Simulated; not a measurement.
# O, PBE: a self-consistent calculation at fixed positions

Program: an electronic-structure code (development build), plane waves with its own PAW datasets. The system is an isolated atom, molecule or cluster in a periodic box.

## Input

Lengths are in Å, energies in eV and positions fractional. Keys for the starting density, mixing and convergence are left out.

```yaml
crystal:
  lattice:
    - [7.714178, 0.0, 0.0]
    - [0.0, 5.76755, 0.0]
    - [0.0, 0.0, 7.653819]
  atoms:
    - { symbol: O, position: [0.370679, 0.390195, 0.234424] }
kpoints:
  mp_grid: { grid: [1, 1, 1], shift: [0.0, 0.0, 0.0] }
magnetization:
  spin_polarized: false
scf:
  occupations: { method: fermi_dirac }
  lower_state_search: "off"
hamiltonian:
  pseudopotentials: { kind: paw }
  xc: pbe
basis:
  ecutwfc: 420
```

## Result

- Free energy: -560.3329 eV per cell, -560.3329 eV per atom (its zero depends on the PAW datasets)
- Energy extrapolated to zero smearing: -560.1419 eV per cell
- Valence electrons: 6
- k-points at the start of the run: 1
- Spin: not polarised

Electrons near each atom are the smooth valence density's integral over a sphere (radii in Å: O 0.95). The spheres may overlap, only waves up to 11 Å⁻¹ are summed, and the values aren't ionic charges.

| Atom | Electrons |
|---|---|
| O 1 | 5.00 |

Long-wave Fourier components of the smooth valence density, as its integral over the cell times exp(-iG·r), in electrons:

| h k l | d, Å | Re | Im |
|---|---|---|---|
| 1 0 0 | 7.714 | -3.89 | -4.10 |
| 0 0 1 | 7.654 | 0.55 | -5.62 |
| 0 1 0 | 5.768 | -4.17 | -3.44 |
| 1 0 1 | 5.433 | -4.21 | 3.27 |
| 1 0 -1 | 5.433 | 3.50 | -4.03 |
| 1 1 0 | 4.619 | 0.35 | 5.09 |
| 1 -1 0 | 4.619 | 5.07 | 0.62 |
| 0 1 1 | 4.606 | -3.62 | 3.60 |
| 0 1 -1 | 4.606 | 2.85 | -4.23 |
| 1 1 1 | 3.955 | 4.83 | 0.14 |
| 1 1 -1 | 3.955 | -4.77 | 0.80 |
| 1 -1 1 | 3.955 | 1.06 | -4.71 |
| 1 -1 -1 | 3.955 | -0.12 | 4.83 |
| 2 0 0 | 3.857 | -0.26 | 4.77 |

This state isn't known to be the ground state.
